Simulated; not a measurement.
# AuF6Cs2, a composed functional: a self-consistent calculation at fixed positions

Program: an electronic-structure code (development build), plane waves with its own PAW datasets. The cell is a known structure type with other elements put in, then strained and with its atoms displaced. It was generated, and needn't be a real material.

## Input

Lengths are in Å, energies in eV and positions fractional. Keys for the starting density, mixing and convergence are left out.

```yaml
crystal:
  lattice:
    - [0.001177, 4.370628, 4.367292]
    - [4.346663, -0.011253, 4.379721]
    - [4.34501, 4.381405, -0.0096]
  atoms:
    - { symbol: Au, position: [0.99946, 0.995026, 0.001698] }
    - { symbol: F, position: [0.790996, 0.205832, 0.222707] }
    - { symbol: F, position: [0.201805, 0.786838, 0.216501] }
    - { symbol: F, position: [0.200144, 0.793959, 0.795476] }
    - { symbol: F, position: [0.797933, 0.213055, 0.790611] }
    - { symbol: F, position: [0.228393, 0.197653, 0.784187] }
    - { symbol: F, position: [0.790545, 0.805018, 0.201959] }
    - { symbol: Cs, position: [0.251559, 0.243513, 0.251313] }
    - { symbol: Cs, position: [0.748795, 0.753781, 0.747359] }
kpoints:
  mp_grid: { grid: [4, 4, 4], shift: [0.5, 0.0, 0.0] }
magnetization:
  spin_polarized: false
scf:
  occupations: { method: fermi_dirac, width: 0.0478 }
  lower_state_search: "off"
hamiltonian:
  pseudopotentials: { kind: paw }
  xc: { exchange: { b88: 0.52, rpw86: 0.48 }, correlation: pbe }
basis:
  ecutwfc: 420
```

## Result

- Free energy: -29497.8524 eV per cell, -3277.5392 eV per atom (its zero depends on the PAW datasets)
- Energy extrapolated to zero smearing: -29497.8227 eV per cell
- Valence electrons: 79
- k-points at the start of the run: 32
- Spin: not polarised

Electrons near each atom are the smooth valence density's integral over a sphere (radii in Å: Au 1.40, F 0.96, Cs 1.40). The spheres may overlap, only waves up to 11 Å⁻¹ are summed, and the values aren't ionic charges.

| Atom | Electrons |
|---|---|
| Au 1 | 20.07 |
| F 2 | 6.77 |
| F 3 | 6.81 |
| F 4 | 6.86 |
| F 5 | 6.82 |
| F 6 | 6.76 |
| F 7 | 6.88 |
| Cs 8 | 6.71 |
| Cs 9 | 6.71 |

Long-wave Fourier components of the smooth valence density, as its integral over the cell times exp(-iG·r), in electrons:

| h k l | d, Å | Re | Im |
|---|---|---|---|
| 0 1 0 | 5.054 | 26.5 | 0.39 |
| 0 0 1 | 5.051 | 24.4 | -0.25 |
| 1 1 1 | 5.037 | 25.4 | 0.04 |
| 1 0 0 | 5.035 | 25.2 | -0.01 |
| 1 0 1 | 4.382 | 18.5 | -0.48 |
| 1 1 0 | 4.378 | 18.5 | 1.52 |
| 0 1 1 | 4.345 | 18.3 | 0.94 |
| 0 1 -1 | 3.105 | 10.1 | 1.41 |
| 2 1 1 | 3.089 | 10.1 | 1.38 |
| 1 -1 0 | 3.086 | 10.0 | -1.21 |
| 1 1 2 | 3.085 | 9.57 | 1.74 |
| 1 2 1 | 3.085 | 10.2 | 1.09 |
| 1 0 -1 | 3.083 | 9.50 | 0.59 |
| 1 -1 1 | 2.644 | 10.2 | -0.36 |

This state isn't known to be the ground state.
